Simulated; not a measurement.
# B2Rh3Ce, PBE: a self-consistent calculation at fixed positions

Program: an electronic-structure code (development build), plane waves with its own PAW datasets. The cell matches entry 1510972 of the Crystallography Open Database, at 1.027 times its volume per atom.

## Input

Lengths are in Å, energies in eV and positions fractional. Keys for the starting density, mixing and convergence are left out.

```yaml
crystal:
  lattice:
    - [5.54724732, 0.0, 0.0]
    - [-2.77362366, 4.80405337, 0.0]
    - [0.0, 0.0, 3.11206728]
  atoms:
    - { symbol: B, position: [0.3333, 0.6667, 0.0], spin: 0.0 }
    - { symbol: B, position: [0.6666, 0.3333, 0.0], spin: 0.0 }
    - { symbol: Rh, position: [0.5, 0.0, 0.5], spin: 1.0 }
    - { symbol: Rh, position: [0.5, 0.5, 0.5], spin: -1.0 }
    - { symbol: Rh, position: [0.0, 0.5, 0.5], spin: 1.0 }
    - { symbol: Ce, position: [0.0, 0.0, 0.0], spin: -1.0 }
kpoints:
  mp_grid: { grid: [4, 4, 6], shift: [0.0, 0.0, 0.5] }
magnetization:
  spin_polarized: true
scf:
  occupations: { method: gaussian, width: 0.0185 }
hamiltonian:
  pseudopotentials: { kind: paw }
  xc: pbe
basis:
  ecutwfc: 420
```

## Result

- Free energy: -26100.1205 eV per cell, -4350.0201 eV per atom (its zero depends on the PAW datasets)
- Energy extrapolated to zero smearing: -26100.1199 eV per cell
- Valence electrons: 69
- k-points at the start of the run: 30
- Spin: collinear
- Total spin moment of the cell: about -0.7 μB

Electrons near each atom are the smooth valence density's integral over a sphere (radii in Å: B 1.15, Rh 1.40, Ce 1.40). The spheres may overlap, only waves up to 11 Å⁻¹ are summed, and the values aren't ionic charges. The spin moments are the program's own, from other spheres that don't overlap.

| Atom | Electrons | Spin moment, μB |
|---|---|---|
| B 1 | 2.92 | 0.00 |
| B 2 | 2.92 | 0.00 |
| Rh 3 | 16.53 | 0.03 |
| Rh 4 | 16.53 | 0.03 |
| Rh 5 | 16.53 | 0.03 |
| Ce 6 | 9.42 | -0.70 |

Long-wave Fourier components of the smooth valence density, as its integral over the cell times exp(-iG·r), in electrons:

| h k l | d, Å | Re | Im |
|---|---|---|---|
| 1 0 0 | 4.804 | -8.21 | 0.00 |
| 1 -1 0 | 4.804 | -8.21 | 0.00 |
| 0 1 0 | 4.804 | -8.21 | 0.00 |
| 0 0 1 | 3.112 | -25.4 | 0.00 |
| 2 -1 0 | 2.774 | -3.82 | 0.00 |
| 1 1 0 | 2.774 | -3.82 | 0.00 |
| 1 -2 0 | 2.774 | -3.82 | 0.00 |
| 1 0 1 | 2.612 | 11.7 | 0.00 |
| 1 0 -1 | 2.612 | 11.7 | 0.00 |
| 1 -1 1 | 2.612 | 11.7 | 0.00 |
| 1 -1 -1 | 2.612 | 11.7 | 0.00 |
| 0 1 1 | 2.612 | 11.7 | 0.00 |
| 0 1 -1 | 2.612 | 11.7 | 0.00 |
| 2 0 0 | 2.402 | 27.5 | 0.00 |

This state isn't known to be the ground state. An open f shell has many self-consistent states, and a run often ends in a higher one.
